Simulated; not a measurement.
# Na4S6O8As2, LDA: a self-consistent calculation at fixed positions

Program: an electronic-structure code (development build), plane waves with its own PAW datasets. The cell is a stack of two films. It was generated, and needn't be a real material.

## Input

Lengths are in Å, energies in eV and positions fractional. Keys for the starting density, mixing and convergence are left out.

```yaml
crystal:
  lattice:
    - [6.249177, -0.004832, -0.019276]
    - [-2.114873, 5.983057, 0.006742]
    - [-0.028862, 0.000362, 9.245375]
  atoms:
    - { symbol: Na, position: [0.507414, 0.311602, 0.387284] }
    - { symbol: Na, position: [0.879016, 0.676008, 0.077383] }
    - { symbol: S, position: [0.982487, 0.207976, 0.167981] }
    - { symbol: S, position: [0.418871, 0.796137, 0.298726] }
    - { symbol: O, position: [0.238006, 0.282423, 0.073525] }
    - { symbol: O, position: [0.154774, 0.697557, 0.390765] }
    - { symbol: O, position: [0.090409, 0.136983, 0.309373] }
    - { symbol: O, position: [0.289603, 0.843128, 0.151095] }
    - { symbol: O, position: [0.848068, 0.003689, 0.079149] }
    - { symbol: O, position: [0.568273, 0.964001, 0.385457] }
    - { symbol: O, position: [0.82809, 0.329733, 0.164565] }
    - { symbol: O, position: [0.554297, 0.643604, 0.294696] }
    - { symbol: Na, position: [0.442241, 0.89035, 0.914522] }
    - { symbol: Na, position: [0.069979, 0.23858, 0.780439] }
    - { symbol: S, position: [0.640217, 0.956071, 0.639161] }
    - { symbol: S, position: [0.247466, 0.384986, 0.516032] }
    - { symbol: As, position: [0.237618, 0.791903, 0.525558] }
    - { symbol: As, position: [0.645947, 0.544561, 0.651687] }
    - { symbol: S, position: [0.072025, 0.724299, 0.757771] }
    - { symbol: S, position: [0.42108, 0.399903, 0.954483] }
kpoints:
  mp_grid: { grid: [3, 3, 2], shift: [0.5, 0.0, 0.5] }
magnetization:
  spin_polarized: false
scf:
  occupations: { method: fermi_dirac }
  lower_state_search: "off"
hamiltonian:
  pseudopotentials: { kind: paw }
  xc: lda
basis:
  ecutwfc: 420
```

## Result

- Free energy: -25060.5733 eV per cell, -1253.0287 eV per atom (its zero depends on the PAW datasets)
- Energy extrapolated to zero smearing: -25060.4777 eV per cell
- Valence electrons: 150
- k-points at the start of the run: 9
- Spin: not polarised

Electrons near each atom are the smooth valence density's integral over a sphere (radii in Å: Na 1.40, S 1.32, O 0.95, As 1.40). The spheres may overlap, only waves up to 11 Å⁻¹ are summed, and the values aren't ionic charges.

| Atom | Electrons |
|---|---|
| Na 1 | 8.66 |
| Na 2 | 8.38 |
| S 3 | 8.73 |
| S 4 | 8.86 |
| O 5 | 5.85 |
| O 6 | 6.31 |
| O 7 | 5.67 |
| O 8 | 5.62 |
| O 9 | 5.84 |
| O 10 | 5.99 |
| O 11 | 5.94 |
| O 12 | 5.85 |
| Na 13 | 8.30 |
| Na 14 | 8.28 |
| S 15 | 5.10 |
| S 16 | 5.27 |
| As 17 | 16.16 |
| As 18 | 13.60 |
| S 19 | 5.21 |
| S 20 | 5.86 |

Long-wave Fourier components of the smooth valence density, as its integral over the cell times exp(-iG·r), in electrons:

| h k l | d, Å | Re | Im |
|---|---|---|---|
| 0 0 1 | 9.245 | -10.5 | -14.4 |
| 0 1 0 | 5.981 | -1.55 | 14.1 |
| 1 0 0 | 5.890 | -9.44 | -15.2 |
| 1 -1 0 | 5.143 | -1.50 | 3.57 |
| 0 1 1 | 5.022 | 3.05 | -19.6 |
| 0 1 -1 | 5.022 | 10.6 | -3.98 |
| 1 0 -1 | 4.981 | 17.9 | 10.6 |
| 1 0 1 | 4.955 | 12.9 | 9.06 |
| 0 0 2 | 4.623 | 2.21 | -9.82 |
| 1 -1 -1 | 4.504 | 5.33 | 1.60 |
| 1 -1 1 | 4.484 | 12.1 | 11.6 |
| 0 1 2 | 3.658 | 8.03 | 19.9 |
| 0 1 -2 | 3.658 | -1.81 | 0.86 |
| 1 0 -2 | 3.647 | -24.7 | 4.36 |

This state isn't known to be the ground state.
